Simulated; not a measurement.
# Co4Ti2, PBE: a self-consistent calculation at fixed positions

Program: an electronic-structure code (development build), plane waves with its own PAW datasets. The cell is strained, with displaced atoms. It was generated, and needn't be a real material.

## Input

Lengths are in Å, energies in eV and positions fractional. Keys for the starting density, mixing and convergence are left out.

```yaml
crystal:
  lattice:
    - [-0.023458, 3.300109, 3.306515]
    - [3.248237, 0.00917, 3.273887]
    - [3.280261, 3.299503, -0.022853]
  atoms:
    - { symbol: Co, position: [0.616963, 0.600307, 0.63967] }
    - { symbol: Co, position: [0.12326, 0.606934, 0.629501] }
    - { symbol: Co, position: [0.61185, 0.650711, 0.092818] }
    - { symbol: Co, position: [0.640505, 0.153894, 0.586734] }
    - { symbol: Ti, position: [0.025549, 0.981441, 0.000823] }
    - { symbol: Ti, position: [0.234043, 0.262673, 0.245839] }
kpoints:
  mp_grid: { grid: [5, 5, 5], shift: [0.0, 0.0, 0.5] }
magnetization:
  spin_polarized: false
scf:
  occupations: { method: fermi_dirac }
  lower_state_search: "off"
hamiltonian:
  pseudopotentials: { kind: paw }
  xc: pbe
basis:
  ecutwfc: 420
```

## Result

- Free energy: -25505.5218 eV per cell, -4250.9203 eV per atom (its zero depends on the PAW datasets)
- Energy extrapolated to zero smearing: -25505.3856 eV per cell
- Valence electrons: 92
- k-points at the start of the run: 63
- Spin: not polarised

Electrons near each atom are the smooth valence density's integral over a sphere (radii in Å: Co 1.39, Ti 1.40). The spheres may overlap, only waves up to 11 Å⁻¹ are summed, and the values aren't ionic charges.

| Atom | Electrons |
|---|---|
| Co 1 | 17.42 |
| Co 2 | 17.31 |
| Co 3 | 17.33 |
| Co 4 | 17.40 |
| Ti 5 | 11.08 |
| Ti 6 | 11.09 |

Long-wave Fourier components of the smooth valence density, as its integral over the cell times exp(-iG·r), in electrons:

| h k l | d, Å | Re | Im |
|---|---|---|---|
| 1 0 0 | 3.822 | -10.6 | 9.50 |
| 0 0 1 | 3.821 | -10.0 | 11.8 |
| 1 1 1 | 3.785 | -10.9 | -12.2 |
| 0 1 0 | 3.772 | -14.6 | 9.22 |
| 1 1 0 | 3.301 | 3.66 | -0.81 |
| 1 0 1 | 3.295 | -2.21 | -2.69 |
| 0 1 1 | 3.276 | 0.60 | 1.33 |
| 1 0 -1 | 2.345 | 10.8 | -1.66 |
| 2 1 1 | 2.336 | 11.1 | -2.54 |
| 0 1 -1 | 2.329 | 12.6 | 12.6 |
| 1 1 2 | 2.326 | 11.7 | -0.69 |
| 1 -1 0 | 2.320 | 10.8 | 1.15 |
| 1 2 1 | 2.306 | 11.7 | 1.51 |
| 2 1 0 | 1.999 | 12.7 | 22.6 |

This state isn't known to be the ground state.
